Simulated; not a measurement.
# Pr2Ge3Zn6, a composed functional: a self-consistent calculation at fixed positions

Program: an electronic-structure code (development build), plane waves with its own PAW datasets. The cell is strained, with displaced atoms. It was generated, and needn't be a real material.

## Input

Lengths are in Å, energies in eV and positions fractional. Keys for the starting density, mixing and convergence are left out.

```yaml
crystal:
  lattice:
    - [7.641469, -0.002157, -0.030906]
    - [-3.822602, 6.509352, 0.021189]
    - [-0.016548, 0.003546, 4.082804]
  atoms:
    - { symbol: Pr, position: [0.349508, 0.667075, 0.006806] }
    - { symbol: Pr, position: [0.694926, 0.34932, 0.041516] }
    - { symbol: Ge, position: [0.392154, 0.019183, 0.496658] }
    - { symbol: Ge, position: [0.655202, 0.663493, 0.470823] }
    - { symbol: Ge, position: [0.016961, 0.433031, 0.46566] }
    - { symbol: Zn, position: [0.744656, 0.992567, 0.43278] }
    - { symbol: Zn, position: [0.292172, 0.265398, 0.517604] }
    - { symbol: Zn, position: [0.005616, 0.705899, 0.536261] }
    - { symbol: Zn, position: [0.169657, 0.994569, 0.991372] }
    - { symbol: Zn, position: [0.809843, 0.807761, 0.02745] }
    - { symbol: Zn, position: [0.989313, 0.171745, 0.070154] }
kpoints:
  mp_grid: { grid: [3, 3, 5], shift: [0.5, 0.5, 0.0] }
magnetization:
  spin_polarized: false
scf:
  occupations: { method: fermi_dirac, width: 0.0337 }
  lower_state_search: "off"
hamiltonian:
  pseudopotentials: { kind: paw }
  xc: { exchange: { b88: 0.22, pbe: 0.78 }, correlation: pbe }
basis:
  ecutwfc: 420
```

## Result

- Free energy: -46698.1965 eV per cell, -4245.2906 eV per atom (its zero depends on the PAW datasets)
- Energy extrapolated to zero smearing: -46698.1163 eV per cell
- Valence electrons: 140
- k-points at the start of the run: 23
- Spin: not polarised

Electrons near each atom are the smooth valence density's integral over a sphere (radii in Å: Pr 1.40, Ge 1.40, Zn 1.40). The spheres may overlap, only waves up to 11 Å⁻¹ are summed, and the values aren't ionic charges.

| Atom | Electrons |
|---|---|
| Pr 1 | 10.42 |
| Pr 2 | 10.48 |
| Ge 3 | 13.09 |
| Ge 4 | 13.45 |
| Ge 5 | 13.30 |
| Zn 6 | 11.59 |
| Zn 7 | 11.26 |
| Zn 8 | 11.59 |
| Zn 9 | 11.50 |
| Zn 10 | 11.88 |
| Zn 11 | 11.60 |

Long-wave Fourier components of the smooth valence density, as the integral over the cell of the density times exp(-iG·r), in electrons:

| h k l | d, Å | Re | Im |
|---|---|---|---|
| 1 -1 0 | 6.591 | 10.5 | -2.36 |
| 1 0 0 | 6.588 | 13.8 | 3.91 |
| 0 1 0 | 6.508 | 9.87 | 5.86 |
| 0 0 1 | 4.083 | -17.6 | -13.2 |
| 2 -1 0 | 3.821 | -14.9 | 14.9 |
| 1 -2 0 | 3.774 | 4.28 | -13.6 |
| 1 1 0 | 3.772 | -18.7 | -9.71 |
| 1 -1 -1 | 3.483 | -0.07 | 4.85 |
| 1 0 -1 | 3.480 | -2.16 | 4.00 |
| 0 1 1 | 3.461 | 5.12 | -3.58 |
| 1 0 1 | 3.461 | 17.0 | -1.04 |
| 1 -1 1 | 3.459 | 19.3 | 2.18 |
| 0 1 -1 | 3.456 | 11.6 | 0.97 |
| 2 -2 0 | 3.296 | -1.31 | 5.31 |

This state isn't known to be the ground state. Spin polarisation was switched off, and a magnetic state may lie much lower.
